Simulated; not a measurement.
# ZrF6Cs2P, r2SCAN: a self-consistent calculation at fixed positions

Program: an electronic-structure code (development build), plane waves with its own PAW datasets. The cell is a crystal's, with a point defect. It was generated, and needn't be a real material.

## Input

Lengths are in Å, energies in eV and positions fractional. Keys for the starting density, mixing and convergence are left out.

```yaml
crystal:
  lattice:
    - [3.367356, 5.864681, -0.031888]
    - [-3.343647, 5.850993, -0.104068]
    - [0.056415, -0.06135, 5.3498]
  atoms:
    - { symbol: Zr, position: [0.998187, 0.997358, 0.974065] }
    - { symbol: F, position: [0.175374, 0.685245, 0.21512] }
    - { symbol: F, position: [0.195924, 0.133181, 0.149194] }
    - { symbol: F, position: [0.692779, 0.16628, 0.229995] }
    - { symbol: F, position: [0.865575, 0.31292, 0.774573] }
    - { symbol: F, position: [0.313859, 0.826592, 0.820336] }
    - { symbol: F, position: [0.842897, 0.836326, 0.74015] }
    - { symbol: Cs, position: [0.338411, 0.358722, 0.687022] }
    - { symbol: Cs, position: [0.628635, 0.677778, 0.347696] }
    - { symbol: P, position: [0.967638, 0.015278, 0.495842] }
kpoints:
  mp_grid: { grid: [3, 3, 4], shift: [0.5, 0.0, 0.0] }
magnetization:
  spin_polarized: false
scf:
  occupations: { method: fermi_dirac }
  lower_state_search: "off"
hamiltonian:
  pseudopotentials: { kind: paw }
  xc: r2scan
basis:
  ecutwfc: 500
```

## Result

- Free energy: -21192.5723 eV per cell, -2119.2572 eV per atom (its zero depends on the PAW datasets)
- Energy extrapolated to zero smearing: -21192.4618 eV per cell
- Valence electrons: 77
- k-points at the start of the run: 19
- Spin: not polarised

Electrons near each atom are the smooth valence density's integral over a sphere (radii in Å: Zr 1.40, F 0.96, Cs 1.40, P 1.39). The spheres may overlap, only waves up to 11 Å⁻¹ are summed, and the values aren't ionic charges.

| Atom | Electrons |
|---|---|
| Zr 1 | 10.06 |
| F 2 | 6.69 |
| F 3 | 6.71 |
| F 4 | 6.71 |
| F 5 | 6.70 |
| F 6 | 6.75 |
| F 7 | 6.71 |
| Cs 8 | 6.67 |
| Cs 9 | 6.68 |
| P 10 | 4.24 |

Long-wave Fourier components of the smooth valence density, as its integral over the cell times exp(-iG·r), in electrons:

| h k l | d, Å | Re | Im |
|---|---|---|---|
| 1 1 0 | 5.857 | 18.3 | -0.12 |
| 1 0 0 | 5.833 | 13.6 | -1.70 |
| 0 1 0 | 5.811 | 15.4 | 1.46 |
| 0 0 1 | 5.348 | 9.10 | 2.72 |
| 1 1 -1 | 3.995 | 6.48 | -3.43 |
| 0 1 -1 | 3.995 | 11.4 | -1.20 |
| 1 0 1 | 3.956 | 5.71 | -2.32 |
| 1 0 -1 | 3.928 | 11.1 | -11.4 |
| 1 1 1 | 3.904 | 9.63 | -4.81 |
| 0 1 1 | 3.878 | 8.15 | -2.08 |
| 2 1 0 | 3.381 | 4.23 | 0.47 |
| 1 2 0 | 3.368 | 4.58 | 0.18 |
| 1 -1 0 | 3.355 | 4.20 | 1.68 |
| 2 2 0 | 2.928 | -9.88 | 2.14 |

This state isn't known to be the ground state.
